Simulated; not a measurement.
# Br2O2Sm2SnMn3N, RPBE: a self-consistent calculation at fixed positions

Program: an electronic-structure code (development build), plane waves with its own PAW datasets. The cell is a stack of two films. It was generated, and needn't be a real material.

## Input

Lengths are in Å, energies in eV and positions fractional. Keys for the starting density, mixing and convergence are left out.

```yaml
crystal:
  lattice:
    - [3.869361, -0.008453, 0.011108]
    - [-0.008453, 3.872232, -0.000816]
    - [0.035312, -0.002595, 12.325868]
  atoms:
    - { symbol: Br, position: [0.708193, 0.728961, 0.089095], spin: 0.0 }
    - { symbol: Br, position: [0.172879, 0.248103, 0.508419], spin: 0.0 }
    - { symbol: O, position: [0.204137, 0.717755, 0.310069], spin: 0.0 }
    - { symbol: O, position: [0.693097, 0.227391, 0.30098], spin: 0.0 }
    - { symbol: Sm, position: [0.682755, 0.733527, 0.387603], spin: 5.0 }
    - { symbol: Sm, position: [0.171721, 0.220214, 0.211837], spin: 5.0 }
    - { symbol: Sn, position: [0.573238, 0.160562, 0.880262], spin: 0.0 }
    - { symbol: Mn, position: [0.018115, 0.138505, 0.712345], spin: 4.5 }
    - { symbol: Mn, position: [0.044703, 0.677405, 0.878175], spin: 4.5 }
    - { symbol: Mn, position: [0.533294, 0.703087, 0.716411], spin: 4.5 }
    - { symbol: "N", position: [0.035023, 0.678434, 0.699773], spin: 0.0 }
kpoints:
  mp_grid: { grid: [5, 5, 2], shift: [0.0, 0.5, 0.0] }
magnetization:
  spin_polarized: true
scf:
  occupations: { method: fermi_dirac, width: 0.1384 }
hamiltonian:
  pseudopotentials: { kind: paw }
  xc: rpbe
basis:
  ecutwfc: 420
```

## Result

- Free energy: -41364.3157 eV per cell, -3760.3923 eV per atom (its zero depends on the PAW datasets)
- Energy extrapolated to zero smearing: -41363.8382 eV per cell
- Valence electrons: 122
- k-points at the start of the run: 26
- Spin: collinear
- Total spin moment of the cell: about 13.8 μB

Electrons near each atom are the smooth valence density's integral over a sphere (radii in Å: Br 1.40, O 0.95, Sm 1.40, Sn 1.40, Mn 1.40, N 1.02). The spheres may overlap, only waves up to 11 Å⁻¹ are summed, and the values aren't ionic charges. The spin moments are the program's own, from other spheres that don't overlap.

| Atom | Electrons | Spin moment, μB |
|---|---|---|
| Br 1 | 6.18 | -0.02 |
| Br 2 | 6.21 | -0.02 |
| O 3 | 5.81 | -0.08 |
| O 4 | 5.81 | -0.08 |
| Sm 5 | 14.09 | 4.93 |
| Sm 6 | 13.98 | 5.06 |
| Sn 7 | 12.46 | -0.06 |
| Mn 8 | 15.03 | -2.40 |
| Mn 9 | 14.38 | 2.99 |
| Mn 10 | 14.86 | 2.58 |
| N 11 | 5.06 | -0.06 |

Long-wave Fourier components of the smooth valence density, as its integral over the cell times exp(-iG·r), in electrons:

| h k l | d, Å | Re | Im |
|---|---|---|---|
| 0 0 1 | 12.326 | -0.70 | 13.4 |
| 0 0 2 | 6.163 | -37.2 | 19.9 |
| 0 0 3 | 4.109 | 6.49 | -3.97 |
| 0 1 0 | 3.872 | 2.65 | 8.12 |
| 1 0 0 | 3.869 | 7.78 | 1.89 |
| 1 0 1 | 3.698 | 0.45 | 3.02 |
| 0 1 -1 | 3.695 | 8.78 | -4.79 |
| 0 1 1 | 3.694 | -7.84 | -1.32 |
| 1 0 -1 | 3.686 | 3.46 | -6.02 |
| 1 0 2 | 3.285 | -16.2 | 1.36 |
| 0 1 -2 | 3.279 | 7.59 | 6.11 |
| 0 1 2 | 3.278 | -15.1 | 0.57 |
| 1 0 -2 | 3.268 | 4.39 | 12.1 |
| 0 0 4 | 3.081 | -5.25 | 19.8 |

This state isn't known to be the ground state. An open f shell has many self-consistent states, and a run often ends in a higher one.
